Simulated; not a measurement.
# Al2H8La2, a composed functional: a self-consistent calculation at fixed positions

Program: an electronic-structure code (development build), plane waves with its own PAW datasets. The cell is a known structure type with other elements put in, then strained and with its atoms displaced. It was generated, and needn't be a real material.

## Input

Lengths are in Å, energies in eV and positions fractional. Keys for the starting density, mixing and convergence are left out.

```yaml
crystal:
  lattice:
    - [0.046925, 5.151397, -0.025813]
    - [5.089794, 0.046925, -0.066725]
    - [2.642372, 2.627793, -5.715095]
  atoms:
    - { symbol: Al, position: [0.85842, 0.638438, 0.758071] }
    - { symbol: Al, position: [0.103373, 0.348313, 0.251736] }
    - { symbol: H, position: [0.681496, 0.300395, 0.900469] }
    - { symbol: H, position: [0.805028, 0.447499, 0.41011] }
    - { symbol: H, position: [0.929266, 0.779155, 0.897436] }
    - { symbol: H, position: [0.280953, 0.145853, 0.413561] }
    - { symbol: H, position: [0.340189, 0.683952, 0.080397] }
    - { symbol: H, position: [0.185427, 0.532642, 0.601419] }
    - { symbol: H, position: [0.08667, 0.245633, 0.080677] }
    - { symbol: H, position: [0.712873, 0.849528, 0.586303] }
    - { symbol: La, position: [0.364074, 0.148877, 0.74274] }
    - { symbol: La, position: [0.622994, 0.894486, 0.236161] }
kpoints:
  mp_grid: { grid: [4, 4, 3], shift: [0.0, 0.0, 0.0] }
magnetization:
  spin_polarized: false
scf:
  occupations: { method: fermi_dirac }
  lower_state_search: "off"
hamiltonian:
  pseudopotentials: { kind: paw }
  xc: { exchange: { rpbe: 0.74, slater: 0.26 }, correlation: lyp }
basis:
  ecutwfc: 420
```

## Result

- Free energy: -13566.8193 eV per cell, -1130.5683 eV per atom (its zero depends on the PAW datasets)
- Energy extrapolated to zero smearing: -13566.7264 eV per cell
- Valence electrons: 36
- k-points at the start of the run: 26
- Spin: not polarised

Electrons near each atom are the smooth valence density's integral over a sphere (radii in Å: Al 1.40, H 0.66, La 1.40). The spheres may overlap, only waves up to 11 Å⁻¹ are summed, and the values aren't ionic charges.

| Atom | Electrons |
|---|---|
| Al 1 | 2.41 |
| Al 2 | 2.43 |
| H 3 | 0.72 |
| H 4 | 0.70 |
| H 5 | 0.74 |
| H 6 | 0.70 |
| H 7 | 0.68 |
| H 8 | 0.70 |
| H 9 | 0.76 |
| H 10 | 0.70 |
| La 11 | 8.28 |
| La 12 | 8.27 |

Long-wave Fourier components of the smooth valence density, as its integral over the cell times exp(-iG·r), in electrons:

| h k l | d, Å | Re | Im |
|---|---|---|---|
| 0 0 1 | 5.667 | 0.41 | 0.27 |
| 1 0 1 | 4.706 | 6.97 | 0.91 |
| 0 1 1 | 4.688 | 6.79 | -0.69 |
| 1 0 0 | 4.672 | -6.43 | -0.15 |
| 0 1 0 | 4.597 | 6.54 | -1.53 |
| 1 1 1 | 3.653 | -0.31 | 0.06 |
| 1 -1 0 | 3.587 | 0.54 | 0.29 |
| 1 1 2 | 3.107 | 9.75 | 0.47 |
| 0 1 2 | 3.072 | -3.89 | 0.14 |
| 1 0 2 | 3.061 | 3.42 | 0.97 |
| 1 -1 -1 | 3.047 | -9.35 | -0.74 |
| 1 1 0 | 3.035 | -9.73 | 0.63 |
| 1 0 -1 | 3.032 | -3.95 | 0.01 |
| 1 -1 1 | 3.015 | 8.58 | 2.13 |

This state isn't known to be the ground state.
